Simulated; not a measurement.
# BaMg7, r2SCAN: a self-consistent calculation at fixed positions

Program: an electronic-structure code (development build), plane waves with its own PAW datasets. The cell is a known structure type with other elements put in, then strained and with its atoms displaced. It was generated, and needn't be a real material.

## Input

Lengths are in Å, energies in eV and positions fractional. Keys for the starting density, mixing and convergence are left out.

```yaml
crystal:
  lattice:
    - [4.60483, -0.032615, 0.014671]
    - [-0.032615, 4.598936, 0.013952]
    - [0.027407, 0.026064, 8.596112]
  atoms:
    - { symbol: Ba, position: [0.010234, 0.005319, 0.998678] }
    - { symbol: Mg, position: [0.993978, 0.507716, 0.318506] }
    - { symbol: Mg, position: [0.481534, 0.984463, 0.31121] }
    - { symbol: Mg, position: [0.989044, 0.507454, 0.681156] }
    - { symbol: Mg, position: [0.497631, 0.00954, 0.679712] }
    - { symbol: Mg, position: [0.992902, 0.981402, 0.495099] }
    - { symbol: Mg, position: [0.50238, 0.476694, 0.150135] }
    - { symbol: Mg, position: [0.516752, 0.496166, 0.861211] }
kpoints:
  mp_grid: { grid: [4, 4, 2], shift: [0.5, 0.5, 0.0] }
magnetization:
  spin_polarized: false
scf:
  occupations: { method: cold, width: 0.0568 }
  lower_state_search: "off"
hamiltonian:
  pseudopotentials: { kind: paw }
  xc: r2scan
basis:
  ecutwfc: 500
```

## Result

- Free energy: -19445.9294 eV per cell, -2430.7412 eV per atom (its zero depends on the PAW datasets)
- Energy extrapolated to zero smearing: -19445.9281 eV per cell
- Valence electrons: 80
- k-points at the start of the run: 16
- Spin: not polarised

Electrons near each atom are the smooth valence density's integral over a sphere (radii in Å: Ba 1.40, Mg 1.40). The spheres may overlap, only waves up to 11 Å⁻¹ are summed, and the values aren't ionic charges.

| Atom | Electrons |
|---|---|
| Ba 1 | 7.45 |
| Mg 2 | 9.04 |
| Mg 3 | 9.05 |
| Mg 4 | 9.02 |
| Mg 5 | 9.00 |
| Mg 6 | 9.13 |
| Mg 7 | 9.18 |
| Mg 8 | 9.14 |

Long-wave Fourier components of the smooth valence density, as its integral over the cell times exp(-iG·r), in electrons:

| h k l | d, Å | Re | Im |
|---|---|---|---|
| 0 0 1 | 8.596 | -4.72 | -0.87 |
| 1 0 0 | 4.604 | -2.25 | 0.79 |
| 0 1 0 | 4.598 | -2.33 | 0.47 |
| 0 0 2 | 4.298 | -11.9 | 0.22 |
| 1 0 1 | 4.070 | -14.3 | 0.27 |
| 0 1 1 | 4.065 | -11.7 | -2.42 |
| 1 0 -1 | 4.048 | -11.3 | -0.34 |
| 0 1 -1 | 4.045 | -12.6 | -2.27 |
| 1 -1 0 | 3.277 | -3.46 | -4.97 |
| 1 1 0 | 3.231 | -3.38 | -0.12 |
| 1 0 2 | 3.152 | 14.7 | 0.97 |
| 0 1 2 | 3.150 | 12.2 | 0.03 |
| 1 0 -2 | 3.132 | 14.6 | -0.80 |
| 0 1 -2 | 3.130 | 15.5 | 0.78 |

This state isn't known to be the ground state.
